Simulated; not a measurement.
# CuP4Pr2, PBE: a self-consistent calculation at fixed positions

Program: an electronic-structure code (development build), plane waves with its own PAW datasets. The cell is a known structure type with other elements put in, at an estimated volume. It was generated, and needn't be a real material.

## Input

Lengths are in Å, energies in eV and positions fractional. Keys for the starting density, mixing and convergence are left out.

```yaml
crystal:
  lattice:
    - [0.0, 4.36078046, 0.0]
    - [4.36078046, 0.0, 0.0]
    - [2.18039023, 2.18039023, -6.72252587]
  atoms:
    - { symbol: Cu, position: [0.0, 0.0, 0.0] }
    - { symbol: P, position: [0.5, 0.0, 0.0] }
    - { symbol: P, position: [0.0, 0.5, 0.0] }
    - { symbol: P, position: [0.75, 0.25, 0.5] }
    - { symbol: P, position: [0.25, 0.75, 0.5] }
    - { symbol: Pr, position: [0.3512, 0.3512, 0.2976] }
    - { symbol: Pr, position: [0.6488, 0.6488, 0.7024] }
kpoints:
  mp_grid: { grid: [4, 4, 3], shift: [0.5, 0.5, 0.5] }
magnetization:
  spin_polarized: true
scf:
  occupations: { method: fermi_dirac }
hamiltonian:
  pseudopotentials: { kind: paw }
  xc: pbe
basis:
  ecutwfc: 420
```

## Result

- Free energy: -23519.7408 eV per cell, -3359.9630 eV per atom (its zero depends on the PAW datasets)
- Energy extrapolated to zero smearing: -23519.5596 eV per cell
- Valence electrons: 65
- k-points at the start of the run: 24 (the crystal's symmetry wasn't imposed)
- Spin: collinear
- Total spin moment of the cell: about 0.0 μB

Electrons near each atom are the smooth valence density's integral over a sphere (radii in Å: Cu 1.40, P 1.39, Pr 1.40). The spheres may overlap, only waves up to 11 Å⁻¹ are summed, and the values aren't ionic charges. The spin moments are the program's own, from other spheres that don't overlap.

| Atom | Electrons | Spin moment, μB |
|---|---|---|
| Cu 1 | 19.17 | 0.00 |
| P 2 | 4.77 | 0.00 |
| P 3 | 4.77 | 0.00 |
| P 4 | 4.82 | 0.00 |
| P 5 | 4.82 | 0.00 |
| Pr 6 | 10.82 | 1.25 |
| Pr 7 | 10.82 | -1.25 |

Long-wave Fourier components of the smooth valence density, as its integral over the cell times exp(-iG·r), in electrons:

| h k l | d, Å | Re | Im |
|---|---|---|---|
| 0 0 1 | 6.723 | 11.4 | 0.00 |
| 0 1 0 | 4.148 | 6.69 | 0.00 |
| 0 1 1 | 4.148 | 6.69 | 0.00 |
| 1 0 0 | 4.148 | 6.69 | 0.00 |
| 1 0 1 | 4.148 | 6.69 | 0.00 |
| 0 0 2 | 3.361 | 13.4 | 0.00 |
| 0 1 2 | 3.125 | 26.0 | 0.00 |
| 0 1 -1 | 3.125 | 26.0 | 0.00 |
| 1 0 2 | 3.125 | 26.0 | 0.00 |
| 1 0 -1 | 3.125 | 26.0 | 0.00 |
| 1 1 1 | 3.083 | 18.6 | 0.00 |
| 1 -1 0 | 3.083 | 18.6 | 0.00 |
| 1 1 0 | 2.803 | 11.1 | 0.00 |
| 1 1 2 | 2.803 | 11.1 | 0.00 |

This state isn't known to be the ground state. An open f shell has many self-consistent states, and a run often ends in a higher one.
